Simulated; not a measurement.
# As4Te6, r2SCAN: a self-consistent calculation at fixed positions

Program: an electronic-structure code (development build), plane waves with its own PAW datasets. The cell is a crystal's, with a point defect. It was generated, and needn't be a real material.

## Input

Lengths are in Å, energies in eV and positions fractional. Keys for the starting density, mixing and convergence are left out.

```yaml
crystal:
  lattice:
    - [-0.006302, 4.042999, 0.035234]
    - [7.24795, -2.032753, -0.100355]
    - [1.002929, -0.087801, -9.910455]
  atoms:
    - { symbol: As, position: [0.231838, 0.402765, 0.849518] }
    - { symbol: As, position: [0.759077, 0.596919, 0.139177] }
    - { symbol: As, position: [0.613369, 0.236704, 0.563952] }
    - { symbol: Te, position: [0.412365, 0.772411, 0.45872] }
    - { symbol: Te, position: [0.064966, 0.046186, 0.718473] }
    - { symbol: Te, position: [0.947307, 0.946685, 0.294959] }
    - { symbol: Te, position: [0.760722, 0.573809, 0.666336] }
    - { symbol: As, position: [0.189533, 0.445712, 0.334232] }
    - { symbol: Te, position: [0.388646, 0.746275, 0.961129] }
    - { symbol: Te, position: [0.628028, 0.245315, 0.035654] }
kpoints:
  mp_grid: { grid: [5, 3, 2], shift: [0.5, 0.5, 0.0] }
magnetization:
  spin_polarized: false
scf:
  occupations: { method: fermi_dirac, width: 0.0413 }
  lower_state_search: "off"
hamiltonian:
  pseudopotentials: { kind: paw }
  xc: r2scan
basis:
  ecutwfc: 500
```

## Result

- Free energy: -61425.4213 eV per cell, -6142.5421 eV per atom (its zero depends on the PAW datasets)
- Energy extrapolated to zero smearing: -61425.4193 eV per cell
- Valence electrons: 156
- k-points at the start of the run: 16
- Spin: not polarised

Electrons near each atom are the smooth valence density's integral over a sphere (radii in Å: As 1.40, Te 1.40). The spheres may overlap, only waves up to 11 Å⁻¹ are summed, and the values aren't ionic charges.

| Atom | Electrons |
|---|---|
| As 1 | 13.81 |
| As 2 | 13.77 |
| As 3 | 13.75 |
| Te 4 | 14.05 |
| Te 5 | 14.01 |
| Te 6 | 14.08 |
| Te 7 | 14.08 |
| As 8 | 13.71 |
| Te 9 | 14.06 |
| Te 10 | 13.99 |

Long-wave Fourier components of the smooth valence density, as its integral over the cell times exp(-iG·r), in electrons:

| h k l | d, Å | Re | Im |
|---|---|---|---|
| 0 0 1 | 9.897 | -2.77 | 3.59 |
| 0 1 0 | 7.200 | -17.9 | 2.74 |
| 0 1 1 | 6.160 | 3.49 | -1.66 |
| 0 1 -1 | 5.535 | -22.6 | -1.74 |
| 0 0 2 | 4.949 | 1.29 | -0.83 |
| 0 1 2 | 4.310 | -9.31 | 2.95 |
| 1 -1 0 | 3.893 | 7.14 | 1.87 |
| 1 0 0 | 3.891 | -6.63 | 2.27 |
| 0 1 -2 | 3.880 | 4.78 | 0.63 |
| 1 -1 -1 | 3.683 | -6.46 | -3.21 |
| 1 0 1 | 3.638 | 1.10 | -3.81 |
| 1 0 -1 | 3.604 | -10.8 | 3.67 |
| 0 2 0 | 3.600 | -2.58 | -0.83 |
| 1 -1 1 | 3.566 | 5.03 | 2.23 |

This state isn't known to be the ground state.
